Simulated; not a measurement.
# Fe4O8H4, r2SCAN: a self-consistent calculation at fixed positions

Program: an electronic-structure code (development build), plane waves with its own PAW datasets. The cell matches entry 2211652 of the Crystallography Open Database, at 1.009 times its volume per atom.

## Input

Lengths are in Å, energies in eV and positions fractional. Keys for the starting density, mixing and convergence are left out.

```yaml
crystal:
  lattice:
    - [4.61147552, 0.0, 0.0]
    - [0.0, 9.98038079, 0.0]
    - [0.0, 0.0, 3.0267102]
  atoms:
    - { symbol: Fe, position: [0.04893, 0.85366, 0.25] }
    - { symbol: Fe, position: [0.95107, 0.14634, 0.75] }
    - { symbol: Fe, position: [0.54893, 0.64634, 0.75] }
    - { symbol: Fe, position: [0.45107, 0.35366, 0.25] }
    - { symbol: O, position: [0.7057, 0.19914, 0.25] }
    - { symbol: O, position: [0.2943, 0.80086, 0.75] }
    - { symbol: O, position: [0.2057, 0.30086, 0.75] }
    - { symbol: O, position: [0.7943, 0.69914, 0.25] }
    - { symbol: O, position: [0.1987, 0.05298, 0.25] }
    - { symbol: O, position: [0.8013, 0.94702, 0.75] }
    - { symbol: O, position: [0.6987, 0.44702, 0.75] }
    - { symbol: O, position: [0.3013, 0.55298, 0.25] }
    - { symbol: H, position: [0.379, 0.082, 0.25] }
    - { symbol: H, position: [0.621, 0.918, 0.75] }
    - { symbol: H, position: [0.879, 0.418, 0.75] }
    - { symbol: H, position: [0.121, 0.582, 0.25] }
kpoints:
  mp_grid: { grid: [4, 2, 6], shift: [0.5, 0.5, 0.5] }
magnetization:
  spin_polarized: false
scf:
  occupations: { method: fermi_dirac }
  lower_state_search: "off"
hamiltonian:
  pseudopotentials: { kind: paw }
  xc: r2scan
basis:
  ecutwfc: 500
```

## Result

- Free energy: -22550.9082 eV per cell, -1409.4318 eV per atom (its zero depends on the PAW datasets)
- Energy extrapolated to zero smearing: -22550.7131 eV per cell
- Valence electrons: 116
- k-points at the start of the run: 6
- Spin: not polarised

Electrons near each atom are the smooth valence density's integral over a sphere (radii in Å: Fe 1.40, O 0.95, H 0.66). The spheres may overlap, only waves up to 11 Å⁻¹ are summed, and the values aren't ionic charges.

| Atom | Electrons |
|---|---|
| Fe 1 | 15.99 |
| Fe 2 | 15.99 |
| Fe 3 | 15.99 |
| Fe 4 | 15.99 |
| O 5 | 5.65 |
| O 6 | 5.65 |
| O 7 | 5.65 |
| O 8 | 5.65 |
| O 9 | 5.94 |
| O 10 | 5.94 |
| O 11 | 5.94 |
| O 12 | 5.94 |
| H 13 | 1.31 |
| H 14 | 1.31 |
| H 15 | 1.31 |
| H 16 | 1.31 |

Long-wave Fourier components of the smooth valence density, as its integral over the cell times exp(-iG·r), in electrons:

| h k l | d, Å | Re | Im |
|---|---|---|---|
| 0 2 0 | 4.990 | -13.5 | 0.00 |
| 1 1 0 | 4.186 | 33.0 | 0.00 |
| 1 -1 0 | 4.186 | 33.0 | 0.00 |
| 1 2 0 | 3.387 | 12.3 | 0.00 |
| 1 -2 0 | 3.387 | -12.3 | 0.00 |
| 1 3 0 | 2.698 | -31.0 | 0.00 |
| 1 -3 0 | 2.698 | -31.0 | 0.00 |
| 0 2 1 | 2.588 | 18.8 | 0.00 |
| 0 2 -1 | 2.588 | -18.8 | 0.00 |
| 1 0 1 | 2.530 | -13.5 | 0.00 |
| 1 0 -1 | 2.530 | 13.5 | 0.00 |
| 0 4 0 | 2.495 | -27.3 | 0.00 |
| 1 1 1 | 2.453 | 33.1 | 0.00 |
| 1 1 -1 | 2.453 | -33.1 | 0.00 |

This state isn't known to be the ground state.
